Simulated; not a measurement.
# Mg2Be4S8, a composed functional: a self-consistent calculation at fixed positions

Program: an electronic-structure code (development build), plane waves with its own PAW datasets. The cell is a known structure type with other elements put in, at an estimated volume. It was generated, and needn't be a real material.

## Input

Lengths are in Å, energies in eV and positions fractional. Keys for the starting density, mixing and convergence are left out.

```yaml
crystal:
  lattice:
    - [0.0, 5.116556, 5.116556]
    - [5.116556, 0.0, 5.116556]
    - [5.116556, 5.116556, 0.0]
  atoms:
    - { symbol: Mg, position: [0.0, 0.0, 0.0] }
    - { symbol: Mg, position: [0.25, 0.25, 0.25] }
    - { symbol: Be, position: [0.625, 0.625, 0.625] }
    - { symbol: Be, position: [0.125, 0.625, 0.625] }
    - { symbol: Be, position: [0.625, 0.625, 0.125] }
    - { symbol: Be, position: [0.625, 0.125, 0.625] }
    - { symbol: S, position: [0.377, 0.377, 0.377] }
    - { symbol: S, position: [0.381, 0.873, 0.873] }
    - { symbol: S, position: [0.377, 0.377, 0.869] }
    - { symbol: S, position: [0.873, 0.381, 0.873] }
    - { symbol: S, position: [0.869, 0.377, 0.377] }
    - { symbol: S, position: [0.873, 0.873, 0.873] }
    - { symbol: S, position: [0.377, 0.869, 0.377] }
    - { symbol: S, position: [0.873, 0.873, 0.381] }
kpoints:
  mp_grid: { grid: [3, 3, 3], shift: [0.0, 0.0, 0.0] }
magnetization:
  spin_polarized: false
scf:
  occupations: { method: fermi_dirac }
  lower_state_search: "off"
hamiltonian:
  pseudopotentials: { kind: paw }
  xc:
    exchange: { pbe: { weight: 1.0, kappa: 0.508, mu: 0.1985 } }
    correlation: pbe
basis:
  ecutwfc: 420
```

## Result

- Free energy: -11365.0954 eV per cell, -811.7925 eV per atom (its zero depends on the PAW datasets)
- Energy extrapolated to zero smearing: -11364.9262 eV per cell
- Valence electrons: 76
- k-points at the start of the run: 4
- Spin: not polarised

Electrons near each atom are the smooth valence density's integral over a sphere (radii in Å: Mg 1.40, Be 1.31, S 1.32). The spheres may overlap, only waves up to 11 Å⁻¹ are summed, and the values aren't ionic charges.

| Atom | Electrons |
|---|---|
| Mg 1 | 9.68 |
| Mg 2 | 9.68 |
| Be 3 | 1.32 |
| Be 4 | 1.32 |
| Be 5 | 1.32 |
| Be 6 | 1.32 |
| S 7 | 5.19 |
| S 8 | 5.19 |
| S 9 | 5.19 |
| S 10 | 5.19 |
| S 11 | 5.19 |
| S 12 | 5.19 |
| S 13 | 5.19 |
| S 14 | 5.19 |

Long-wave Fourier components of the smooth valence density, as its integral over the cell times exp(-iG·r), in electrons:

| h k l | d, Å | Re | Im |
|---|---|---|---|
| 0 1 0 | 5.908 | 6.44 | -6.44 |
| 1 0 0 | 5.908 | 6.44 | -6.44 |
| 0 0 1 | 5.908 | 6.44 | -6.44 |
| 1 1 1 | 5.908 | 6.44 | 6.44 |
| 1 -1 0 | 3.618 | 15.3 | 0.00 |
| 0 1 -1 | 3.618 | 15.3 | 0.00 |
| 1 0 -1 | 3.618 | 15.3 | 0.00 |
| 1 2 1 | 3.618 | 15.3 | 0.00 |
| 2 1 1 | 3.618 | 15.3 | 0.00 |
| 1 1 2 | 3.618 | 15.3 | 0.00 |
| 0 2 1 | 3.085 | 7.74 | 7.74 |
| 1 -1 1 | 3.085 | 7.74 | -7.74 |
| 1 -1 -1 | 3.085 | 7.74 | 7.74 |
| 2 0 1 | 3.085 | 7.74 | 7.74 |

This state isn't known to be the ground state.
